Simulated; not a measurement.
# Ce2Tl6Ge3, PBE: a self-consistent calculation at fixed positions

Program: an electronic-structure code (development build), plane waves with its own PAW datasets. The cell is a known structure type with other elements put in, then strained and with its atoms displaced. It was generated, and needn't be a real material.

## Input

Lengths are in Å, energies in eV and positions fractional. Keys for the starting density, mixing and convergence are left out.

```yaml
crystal:
  lattice:
    - [4.350036, 7.356134, 0.080888]
    - [-4.21128, 7.276023, 0.113251]
    - [-0.017351, 0.060094, 4.583664]
  atoms:
    - { symbol: Ce, position: [0.315391, 0.351794, 0.992724] }
    - { symbol: Ce, position: [0.668874, 0.66549, 0.015991] }
    - { symbol: Tl, position: [0.696612, 0.302689, 0.503208] }
    - { symbol: Tl, position: [0.294333, 0.992142, 0.488085] }
    - { symbol: Tl, position: [0.02233, 0.69736, 0.491912] }
    - { symbol: Ge, position: [0.369165, 0.616499, 0.486908] }
    - { symbol: Ge, position: [0.594609, 0.011298, 0.51017] }
    - { symbol: Ge, position: [0.999577, 0.379727, 0.502502] }
    - { symbol: Tl, position: [0.191268, 0.80563, 0.999852] }
    - { symbol: Tl, position: [0.807981, 0.00539, 0.995739] }
    - { symbol: Tl, position: [0.001474, 0.18392, 0.979596] }
kpoints:
  mp_grid: { grid: [3, 3, 4], shift: [0.5, 0.5, 0.0] }
magnetization:
  spin_polarized: false
scf:
  occupations: { method: fermi_dirac }
  lower_state_search: "off"
hamiltonian:
  pseudopotentials: { kind: paw }
  xc: pbe
basis:
  ecutwfc: 420
```

## Result

- Free energy: -94699.0645 eV per cell, -8609.0059 eV per atom (its zero depends on the PAW datasets)
- Energy extrapolated to zero smearing: -94698.7031 eV per cell
- Valence electrons: 144
- k-points at the start of the run: 19
- Spin: not polarised

Electrons near each atom are the smooth valence density's integral over a sphere (radii in Å: Ce 1.40, Tl 1.40, Ge 1.40). The spheres may overlap, only waves up to 11 Å⁻¹ are summed, and the values aren't ionic charges.

| Atom | Electrons |
|---|---|
| Ce 1 | 9.22 |
| Ce 2 | 9.20 |
| Tl 3 | 11.37 |
| Tl 4 | 11.40 |
| Tl 5 | 11.42 |
| Ge 6 | 12.94 |
| Ge 7 | 12.80 |
| Ge 8 | 12.85 |
| Tl 9 | 11.50 |
| Tl 10 | 11.44 |
| Tl 11 | 11.50 |

Long-wave Fourier components of the smooth valence density, as its integral over the cell times exp(-iG·r), in electrons:

| h k l | d, Å | Re | Im |
|---|---|---|---|
| 1 0 0 | 7.450 | 8.80 | -4.54 |
| 0 1 0 | 7.327 | 6.97 | -0.10 |
| 1 1 0 | 7.313 | 10.5 | 0.73 |
| 0 0 1 | 4.582 | -20.1 | 0.03 |
| 1 -1 0 | 4.280 | -18.6 | 14.7 |
| 2 1 0 | 4.271 | -8.87 | -15.3 |
| 1 2 0 | 4.202 | -14.9 | 12.9 |
| 1 1 1 | 3.930 | 9.24 | -0.45 |
| 0 1 1 | 3.921 | 13.5 | 2.47 |
| 1 0 1 | 3.915 | 10.2 | 4.11 |
| 1 0 -1 | 3.892 | 12.7 | 1.52 |
| 0 1 -1 | 3.851 | 7.07 | -0.59 |
| 1 1 -1 | 3.838 | 10.1 | 0.47 |
| 2 0 0 | 3.725 | -3.13 | -3.24 |

This state isn't known to be the ground state.
